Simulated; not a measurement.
# Si2Cu2Yb2, PBE with spin-orbit coupling: a self-consistent calculation at fixed positions

Program: an electronic-structure code (development build), plane waves with its own PAW datasets. The cell is a known structure type with other elements put in, at an estimated volume. It was generated, and needn't be a real material.

## Input

Lengths are in Å, energies in eV and positions fractional. Keys for the starting density, mixing and convergence are left out.

```yaml
crystal:
  lattice:
    - [2.054722, 3.558878, 0.0]
    - [-2.054722, 3.558878, 0.0]
    - [0.0, 0.0, 7.00496]
  atoms:
    - { symbol: Si, position: [0.3333, 0.3334, 0.75] }
    - { symbol: Si, position: [0.6666, 0.6667, 0.25] }
    - { symbol: Cu, position: [0.3333, 0.3334, 0.25] }
    - { symbol: Cu, position: [0.6666, 0.6667, 0.75] }
    - { symbol: Yb, position: [0.0, 0.0, 0.0] }
    - { symbol: Yb, position: [0.0, 0.0, 0.5] }
kpoints:
  mp_grid: { grid: [5, 5, 3], shift: [0.0, 0.0, 0.0] }
magnetization:
  noncollinear: true
  spin_orbit: true
scf:
  occupations: { method: fermi_dirac }
hamiltonian:
  pseudopotentials: { kind: paw_fr }
  xc: pbe
basis:
  ecutwfc: 420
```

## Result

- Free energy: -42147.7090 eV per cell, -7024.6182 eV per atom (its zero depends on the PAW datasets)
- Energy extrapolated to zero smearing: -42147.5207 eV per cell
- Valence electrons: 94
- k-points at the start of the run: 18
- Spin: spinor wavefunctions, with every site's spin moment under 0.01 μB

Electrons near each atom are the smooth valence density's integral over a sphere (radii in Å: Si 1.40, Cu 1.40, Yb 1.40). The spheres may overlap, only waves up to 11 Å⁻¹ are summed, and the values aren't ionic charges.

| Atom | Electrons |
|---|---|
| Si 1 | 3.55 |
| Si 2 | 3.55 |
| Cu 3 | 18.87 |
| Cu 4 | 18.87 |
| Yb 5 | 22.09 |
| Yb 6 | 22.09 |

Long-wave Fourier components of the smooth valence density, as its integral over the cell times exp(-iG·r), in electrons:

| h k l | d, Å | Re | Im |
|---|---|---|---|
| 0 1 0 | 3.559 | 18.6 | 0.01 |
| 1 0 0 | 3.559 | 18.6 | -0.01 |
| 1 1 0 | 3.559 | 18.6 | 0.00 |
| 0 0 2 | 3.502 | 1.42 | 0.00 |
| 0 1 1 | 3.173 | -23.6 | 0.01 |
| 0 1 -1 | 3.173 | 23.6 | -0.01 |
| 1 0 1 | 3.173 | -23.6 | -0.01 |
| 1 0 -1 | 3.173 | 23.6 | 0.01 |
| 1 1 1 | 3.173 | 23.6 | 0.00 |
| 1 1 -1 | 3.173 | -23.6 | 0.00 |
| 0 1 2 | 2.496 | 42.6 | 0.00 |
| 0 1 -2 | 2.496 | 42.6 | 0.00 |
| 1 0 2 | 2.496 | 42.6 | 0.00 |
| 1 0 -2 | 2.496 | 42.6 | 0.00 |

This state isn't known to be the ground state.
